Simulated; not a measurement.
# Si2SrAu2, a composed functional: a self-consistent calculation at fixed positions

Program: an electronic-structure code (development build), plane waves with its own PAW datasets. The cell is a known structure type with other elements put in, then strained and with its atoms displaced. It was generated, and needn't be a real material.

## Input

Lengths are in Å, energies in eV and positions fractional. Keys for the starting density, mixing and convergence are left out.

```yaml
crystal:
  lattice:
    - [-0.001774, 4.514399, -0.000135]
    - [4.514559, -0.001774, 0.001656]
    - [2.254495, 2.256467, -5.173814]
  atoms:
    - { symbol: Si, position: [0.401466, 0.454503, 0.229704] }
    - { symbol: Si, position: [0.675722, 0.620232, 0.763522] }
    - { symbol: Sr, position: [0.02268, 0.020992, 0.985903] }
    - { symbol: Au, position: [0.733397, 0.265642, 0.478155] }
    - { symbol: Au, position: [0.308922, 0.783501, 0.463316] }
kpoints:
  mp_grid: { grid: [4, 4, 4], shift: [0.0, 0.0, 0.0] }
magnetization:
  spin_polarized: false
scf:
  occupations: { method: fermi_dirac, width: 0.0329 }
  lower_state_search: "off"
hamiltonian:
  pseudopotentials: { kind: paw }
  xc: { exchange: { slater: 0.85, b88: 0.15 }, correlation: pbe }
basis:
  ecutwfc: 420
```

## Result

- Free energy: -30299.1887 eV per cell, -6059.8377 eV per atom (its zero depends on the PAW datasets)
- Energy extrapolated to zero smearing: -30299.1846 eV per cell
- Valence electrons: 56
- k-points at the start of the run: 36
- Spin: not polarised

Electrons near each atom are the smooth valence density's integral over a sphere (radii in Å: Si 1.40, Sr 1.40, Au 1.40). The spheres may overlap, only waves up to 11 Å⁻¹ are summed, and the values aren't ionic charges.

| Atom | Electrons |
|---|---|
| Si 1 | 3.47 |
| Si 2 | 3.16 |
| Sr 3 | 8.04 |
| Au 4 | 17.87 |
| Au 5 | 17.91 |

Long-wave Fourier components of the smooth valence density, as its integral over the cell times exp(-iG·r), in electrons:

| h k l | d, Å | Re | Im |
|---|---|---|---|
| 0 0 1 | 5.175 | -23.5 | -5.18 |
| 0 1 0 | 4.139 | 4.47 | -0.26 |
| 1 0 1 | 4.138 | 8.57 | 0.67 |
| 1 0 0 | 4.138 | -3.08 | 0.65 |
| 0 1 1 | 4.137 | 3.74 | 0.22 |
| 1 -1 0 | 3.193 | -17.0 | -0.59 |
| 1 1 1 | 3.191 | -16.8 | 0.44 |
| 0 1 -1 | 2.742 | 2.42 | -0.30 |
| 1 0 2 | 2.741 | 1.73 | -0.71 |
| 1 0 -1 | 2.741 | 10.6 | -3.06 |
| 0 1 2 | 2.740 | 4.28 | -0.20 |
| 1 -1 1 | 2.718 | 25.2 | 4.60 |
| 1 -1 -1 | 2.717 | 24.0 | -3.73 |
| 1 1 0 | 2.717 | 23.6 | -6.92 |

This state isn't known to be the ground state.
